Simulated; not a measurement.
# NBH4, PBE: a self-consistent calculation at fixed positions

Program: an electronic-structure code (development build), plane waves with its own PAW datasets. The system is an isolated atom, molecule or cluster in a periodic box.

## Input

Lengths are in Å, energies in eV and positions fractional. Keys for the starting density, mixing and convergence are left out.

```yaml
crystal:
  lattice:
    - [12.546992, 0.0, 0.0]
    - [0.0, 11.455389, 0.0]
    - [0.0, 0.0, 11.942768]
  atoms:
    - { symbol: "N", position: [0.434497342, 0.501026727, 0.55345543] }
    - { symbol: B, position: [0.541736731, 0.540575039, 0.4971172] }
    - { symbol: H, position: [0.387673168, 0.486714709, 0.490085065] }
    - { symbol: H, position: [0.447559321, 0.424615169, 0.592713173] }
    - { symbol: H, position: [0.549141308, 0.534165938, 0.407286827] }
    - { symbol: H, position: [0.612326832, 0.575384831, 0.553776305] }
kpoints:
  mp_grid: { grid: [1, 1, 1], shift: [0.0, 0.0, 0.0] }
magnetization:
  spin_polarized: false
scf:
  occupations: { method: fermi_dirac }
  lower_state_search: "off"
hamiltonian:
  pseudopotentials: { kind: paw }
  xc: pbe
basis:
  ecutwfc: 420
```

## Result

- Free energy: -603.5719 eV per cell, -100.5953 eV per atom (its zero depends on the PAW datasets)
- Energy extrapolated to zero smearing: -603.5719 eV per cell
- Valence electrons: 12
- k-points at the start of the run: 1
- Spin: not polarised

Electrons near each atom are the smooth valence density's integral over a sphere (radii in Å: N 1.02, B 1.15, H 0.66). The spheres may overlap, only waves up to 11 Å⁻¹ are summed, and the values aren't ionic charges.

| Atom | Electrons |
|---|---|
| N 1 | 5.39 |
| B 2 | 3.43 |
| H 3 | 1.06 |
| H 4 | 0.97 |
| H 5 | 0.90 |
| H 6 | 0.80 |

Long-wave Fourier components of the smooth valence density, as its integral over the cell times exp(-iG·r), in electrons:

| h k l | d, Å | Re | Im |
|---|---|---|---|
| 1 0 0 | 12.547 | -10.6 | -1.21 |
| 0 0 1 | 11.943 | -10.9 | 1.88 |
| 0 1 0 | 11.455 | -11.3 | 1.00 |
| 1 0 1 | 8.650 | 10.4 | -0.49 |
| 1 0 -1 | 8.650 | 8.83 | 2.72 |
| 1 1 0 | 8.460 | 9.25 | 0.41 |
| 1 -1 0 | 8.460 | 10.6 | 2.10 |
| 0 1 1 | 8.267 | 10.4 | -2.69 |
| 0 1 -1 | 8.267 | 10.2 | 0.81 |
| 1 1 1 | 6.903 | -9.34 | 1.04 |
| 1 1 -1 | 6.903 | -7.53 | -1.78 |
| 1 -1 1 | 6.903 | -10.3 | -0.35 |
| 1 -1 -1 | 6.903 | -9.03 | -3.54 |
| 2 0 0 | 6.274 | 6.94 | 2.09 |

This state isn't known to be the ground state.
